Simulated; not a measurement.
# Ru2La2In4, a composed functional: a self-consistent calculation at fixed positions

Program: an electronic-structure code (development build), plane waves with its own PAW datasets. The cell is a known structure type with other elements put in, then strained and with its atoms displaced. It was generated, and needn't be a real material.

## Input

Lengths are in Å, energies in eV and positions fractional. Keys for the starting density, mixing and convergence are left out.

```yaml
crystal:
  lattice:
    - [4.415619, 0.017123, -0.035066]
    - [2.188217, -5.106439, 0.040691]
    - [0.062206, 0.090267, -8.127711]
  atoms:
    - { symbol: Ru, position: [0.781262, 0.415458, 0.75817] }
    - { symbol: Ru, position: [0.198036, 0.559046, 0.246859] }
    - { symbol: La, position: [0.052473, 0.878215, 0.747415] }
    - { symbol: La, position: [0.934228, 0.141735, 0.251922] }
    - { symbol: In, position: [0.330236, 0.321628, 0.936924] }
    - { symbol: In, position: [0.64892, 0.709021, 0.450495] }
    - { symbol: In, position: [0.649829, 0.696332, 0.062888] }
    - { symbol: In, position: [0.360877, 0.313026, 0.5583] }
kpoints:
  mp_grid: { grid: [5, 4, 3], shift: [0.0, 0.0, 0.0] }
magnetization:
  spin_polarized: false
scf:
  occupations: { method: fermi_dirac, width: 0.0134 }
  lower_state_search: "off"
hamiltonian:
  pseudopotentials: { kind: paw }
  xc: { exchange: b88, correlation: pbe }
basis:
  ecutwfc: 420
```

## Result

- Free energy: -46811.3435 eV per cell, -5851.4179 eV per atom (its zero depends on the PAW datasets)
- Energy extrapolated to zero smearing: -46811.3425 eV per cell
- Valence electrons: 106
- k-points at the start of the run: 31
- Spin: not polarised

Electrons near each atom are the smooth valence density's integral over a sphere (radii in Å: Ru 1.40, La 1.40, In 1.40). The spheres may overlap, only waves up to 11 Å⁻¹ are summed, and the values aren't ionic charges.

| Atom | Electrons |
|---|---|
| Ru 1 | 15.26 |
| Ru 2 | 15.21 |
| La 3 | 8.32 |
| La 4 | 8.29 |
| In 5 | 11.66 |
| In 6 | 11.58 |
| In 7 | 11.61 |
| In 8 | 11.62 |

Long-wave Fourier components of the smooth valence density, as its integral over the cell times exp(-iG·r), in electrons:

| h k l | d, Å | Re | Im |
|---|---|---|---|
| 0 0 1 | 8.125 | 0.32 | 0.62 |
| 0 1 0 | 5.114 | -28.8 | -1.66 |
| 0 1 -1 | 4.372 | -16.4 | -0.96 |
| 0 1 1 | 4.285 | 12.5 | 0.07 |
| 1 0 0 | 4.065 | -4.22 | 0.61 |
| 0 0 2 | 4.063 | -8.47 | -0.09 |
| 1 1 0 | 4.043 | -5.70 | 1.39 |
| 1 0 1 | 3.669 | -6.13 | -1.97 |
| 1 1 1 | 3.627 | 6.67 | 2.38 |
| 1 1 -1 | 3.612 | -7.08 | -4.71 |
| 1 0 -1 | 3.602 | 9.23 | 0.71 |
| 0 1 -2 | 3.216 | 2.26 | 3.23 |
| 0 1 2 | 3.147 | 6.10 | 2.58 |
| 1 0 2 | 2.907 | -24.4 | 0.89 |

This state isn't known to be the ground state.
